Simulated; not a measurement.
# PtRb2Cl6, r2SCAN50: a self-consistent calculation at fixed positions

Program: an electronic-structure code (development build), plane waves with its own PAW datasets. The cell is strained, with displaced atoms. It was generated, and needn't be a real material.

## Input

Lengths are in Å, energies in eV and positions fractional. Keys for the starting density, mixing and convergence are left out.

```yaml
crystal:
  lattice:
    - [-0.074618, 5.108563, 5.030549]
    - [5.092943, -0.002075, 4.958005]
    - [5.085013, 5.028089, 0.005855]
  atoms:
    - { symbol: Pt, position: [0.004762, 0.000366, 0.986256] }
    - { symbol: Rb, position: [0.246262, 0.257327, 0.251085] }
    - { symbol: Rb, position: [0.739172, 0.768685, 0.740987] }
    - { symbol: Cl, position: [0.765192, 0.257814, 0.228323] }
    - { symbol: Cl, position: [0.22197, 0.775031, 0.209055] }
    - { symbol: Cl, position: [0.225382, 0.763706, 0.75732] }
    - { symbol: Cl, position: [0.772464, 0.244446, 0.768781] }
    - { symbol: Cl, position: [0.217256, 0.247261, 0.784685] }
    - { symbol: Cl, position: [0.789526, 0.764312, 0.22486] }
kpoints:
  mp_grid: { grid: [2, 2, 2], shift: [0, 0, 0] }
magnetization:
  spin_polarized: false
scf:
  occupations: { method: gaussian, width: 0.175 }
hamiltonian:
  pseudopotentials: { kind: paw }
  xc: r2scan50
basis:
  ecutwfc: 500
```

## Result

The hybrid ran on the mesh above. Its free energy and density were then corrected to a 3×3×3 mesh, by adding the change that an r2SCAN run showed between the two meshes.

- Free energy: -25596.7545 eV per cell, -2844.0838 eV per atom (its zero depends on the PAW datasets)
- Valence electrons: 78
- k-points at the start of the run: 8
- Spin: not polarised

Electrons near each atom are the smooth valence density's integral over a sphere (radii in Å: Pt 1.40, Rb 1.40, Cl 1.28). The spheres may overlap, only waves up to 11 Å⁻¹ are summed, and the values aren't ionic charges.

| Atom | Electrons |
|---|---|
| Pt 1 | 17.16 |
| Rb 2 | 7.44 |
| Rb 3 | 7.43 |
| Cl 4 | 6.16 |
| Cl 5 | 6.33 |
| Cl 6 | 6.20 |
| Cl 7 | 6.29 |
| Cl 8 | 6.28 |
| Cl 9 | 6.31 |

Long-wave Fourier components of the smooth valence density, as its integral over the cell times exp(-iG·r), in electrons:

| h k l | d, Å | Re | Im |
|---|---|---|---|
| 1 0 0 | 5.932 | 21.1 | -0.41 |
| 0 1 0 | 5.819 | 17.8 | -0.26 |
| 1 1 1 | 5.818 | 19.4 | 0.75 |
| 0 0 1 | 5.808 | 20.3 | 1.42 |
| 0 1 1 | 5.125 | 12.5 | 1.61 |
| 1 0 1 | 5.068 | 13.3 | -0.75 |
| 1 1 0 | 4.991 | 12.9 | -0.28 |
| 1 -1 0 | 3.633 | 13.9 | -0.45 |
| 1 0 -1 | 3.599 | 14.5 | -1.61 |
| 2 1 1 | 3.584 | 14.6 | 1.51 |
| 1 1 2 | 3.575 | 14.2 | -0.33 |
| 1 2 1 | 3.553 | 13.4 | 1.02 |
| 0 1 -1 | 3.529 | 13.8 | -1.95 |
| 1 -1 -1 | 3.110 | 12.5 | -1.21 |

This state isn't known to be the ground state.
